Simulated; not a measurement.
# As4S8Gd4, PBE: a self-consistent calculation at fixed positions

Program: an electronic-structure code (development build), plane waves with its own PAW datasets. The cell is a known structure type with other elements put in, then strained and with its atoms displaced. It was generated, and needn't be a real material.

## Input

Lengths are in Å, energies in eV and positions fractional. Keys for the starting density, mixing and convergence are left out.

```yaml
crystal:
  lattice:
    - [5.920098, 0.033938, 0.010965]
    - [0.065395, 11.283569, 0.166497]
    - [-0.279655, 0.080497, 5.604462]
  atoms:
    - { symbol: As, position: [0.452138, 0.140909, 0.77445] }
    - { symbol: As, position: [0.547943, 0.644095, 0.719659] }
    - { symbol: As, position: [0.541652, 0.863912, 0.224508] }
    - { symbol: As, position: [0.45511, 0.356848, 0.276569] }
    - { symbol: S, position: [0.536819, 0.158799, 0.376547] }
    - { symbol: S, position: [0.481833, 0.659252, 0.128042] }
    - { symbol: S, position: [0.47808, 0.83394, 0.631112] }
    - { symbol: S, position: [0.526018, 0.338052, 0.874534] }
    - { symbol: Gd, position: [0.00988, 0.121546, 0.266728] }
    - { symbol: Gd, position: [0.981362, 0.62548, 0.229313] }
    - { symbol: Gd, position: [0.99469, 0.875658, 0.726339] }
    - { symbol: Gd, position: [0.008887, 0.379435, 0.760535] }
    - { symbol: S, position: [0.086435, 0.373173, 0.274095] }
    - { symbol: S, position: [0.903849, 0.881339, 0.225176] }
    - { symbol: S, position: [0.913606, 0.624293, 0.73449] }
    - { symbol: S, position: [0.092883, 0.121061, 0.776692] }
kpoints:
  mp_grid: { grid: [3, 2, 3], shift: [0.0, 0.0, 0.5] }
magnetization:
  spin_polarized: false
scf:
  occupations: { method: fermi_dirac }
  lower_state_search: "off"
hamiltonian:
  pseudopotentials: { kind: paw }
  xc: pbe
basis:
  ecutwfc: 420
```

## Result

- Free energy: -63954.1815 eV per cell, -3997.1363 eV per atom (its zero depends on the PAW datasets)
- Energy extrapolated to zero smearing: -63952.4165 eV per cell
- Valence electrons: 180
- k-points at the start of the run: 10
- Spin: not polarised

Electrons near each atom are the smooth valence density's integral over a sphere (radii in Å: As 1.40, S 1.32, Gd 1.40). The spheres may overlap, only waves up to 11 Å⁻¹ are summed, and the values aren't ionic charges.

| Atom | Electrons |
|---|---|
| As 1 | 14.22 |
| As 2 | 14.27 |
| As 3 | 14.15 |
| As 4 | 14.18 |
| S 5 | 5.40 |
| S 6 | 5.34 |
| S 7 | 5.45 |
| S 8 | 5.37 |
| Gd 9 | 15.89 |
| Gd 10 | 15.87 |
| Gd 11 | 15.88 |
| Gd 12 | 15.87 |
| S 13 | 5.52 |
| S 14 | 5.55 |
| S 15 | 5.55 |
| S 16 | 5.55 |

Long-wave Fourier components of the smooth valence density, as its integral over the cell times exp(-iG·r), in electrons:

| h k l | d, Å | Re | Im |
|---|---|---|---|
| 0 1 0 | 11.279 | 0.90 | 0.32 |
| 1 0 0 | 5.913 | 7.10 | 1.03 |
| 0 2 0 | 5.640 | -16.6 | -0.13 |
| 0 0 1 | 5.603 | -1.03 | 0.07 |
| 1 1 0 | 5.265 | -18.8 | -0.75 |
| 1 -1 0 | 5.209 | 17.9 | -1.40 |
| 0 1 1 | 5.078 | -4.67 | -0.76 |
| 0 1 -1 | 4.960 | -3.24 | 1.01 |
| 1 0 -1 | 4.169 | -1.54 | -0.32 |
| 1 2 0 | 4.108 | 18.5 | -0.09 |
| 1 -2 0 | 4.055 | 16.0 | 0.14 |
| 0 2 1 | 4.035 | -0.45 | -1.87 |
| 1 0 1 | 3.973 | 1.20 | 0.24 |
| 1 -1 -1 | 3.927 | -14.2 | -0.10 |

This state isn't known to be the ground state.
